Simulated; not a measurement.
# CBr3K, LDA: a self-consistent calculation at fixed positions

Program: an electronic-structure code (development build), plane waves with its own PAW datasets. The cell is a known structure type with other elements put in, then strained and with its atoms displaced. It was generated, and needn't be a real material.

## Input

Lengths are in Å, energies in eV and positions fractional. Keys for the starting density, mixing and convergence are left out.

```yaml
crystal:
  lattice:
    - [5.23039, -0.14493, -0.08322]
    - [-0.14493, 4.968649, -0.014833]
    - [-0.08322, -0.014833, 4.97849]
  atoms:
    - { symbol: C, position: [0.520623, 0.502583, 0.493521] }
    - { symbol: Br, position: [0.502252, 0.526472, 0.018465] }
    - { symbol: Br, position: [0.007364, 0.499282, 0.52182] }
    - { symbol: Br, position: [0.497672, 0.103928, 0.443557] }
    - { symbol: K, position: [0.006706, 0.055479, 0.964623] }
kpoints:
  mp_grid: { grid: [4, 4, 4], shift: [0.0, 0.5, 0.0] }
magnetization:
  spin_polarized: false
scf:
  occupations: { method: fermi_dirac, width: 0.1436 }
  lower_state_search: "off"
hamiltonian:
  pseudopotentials: { kind: paw }
  xc: lda
basis:
  ecutwfc: 420
```

## Result

- Free energy: -9819.9981 eV per cell, -1963.9996 eV per atom (its zero depends on the PAW datasets)
- Energy extrapolated to zero smearing: -9819.9746 eV per cell
- Valence electrons: 34
- k-points at the start of the run: 32
- Spin: not polarised

Electrons near each atom are the smooth valence density's integral over a sphere (radii in Å: C 1.06, Br 1.40, K 1.40). The spheres may overlap, only waves up to 11 Å⁻¹ are summed, and the values aren't ionic charges.

| Atom | Electrons |
|---|---|
| C 1 | 3.19 |
| Br 2 | 6.01 |
| Br 3 | 5.99 |
| Br 4 | 6.14 |
| K 5 | 7.80 |

Long-wave Fourier components of the smooth valence density, as its integral over the cell times exp(-iG·r), in electrons:

| h k l | d, Å | Re | Im |
|---|---|---|---|
| 1 0 0 | 5.222 | -1.25 | -0.14 |
| 0 0 1 | 4.976 | -1.06 | -0.19 |
| 0 1 0 | 4.963 | -2.74 | -4.50 |
| 1 -1 0 | 3.704 | 5.07 | -0.05 |
| 1 0 -1 | 3.663 | 4.06 | -3.96 |
| 1 0 1 | 3.545 | 4.18 | 3.24 |
| 0 1 -1 | 3.527 | 5.31 | 0.49 |
| 0 1 1 | 3.501 | 4.72 | 0.89 |
| 1 1 0 | 3.499 | 4.66 | -0.95 |
| 1 -1 -1 | 2.997 | 11.1 | 2.58 |
| 1 -1 1 | 2.946 | 9.00 | 4.49 |
| 1 1 -1 | 2.900 | 8.66 | -4.49 |
| 1 1 1 | 2.826 | 10.0 | -2.43 |
| 2 0 0 | 2.611 | 12.3 | -1.03 |

This state isn't known to be the ground state.
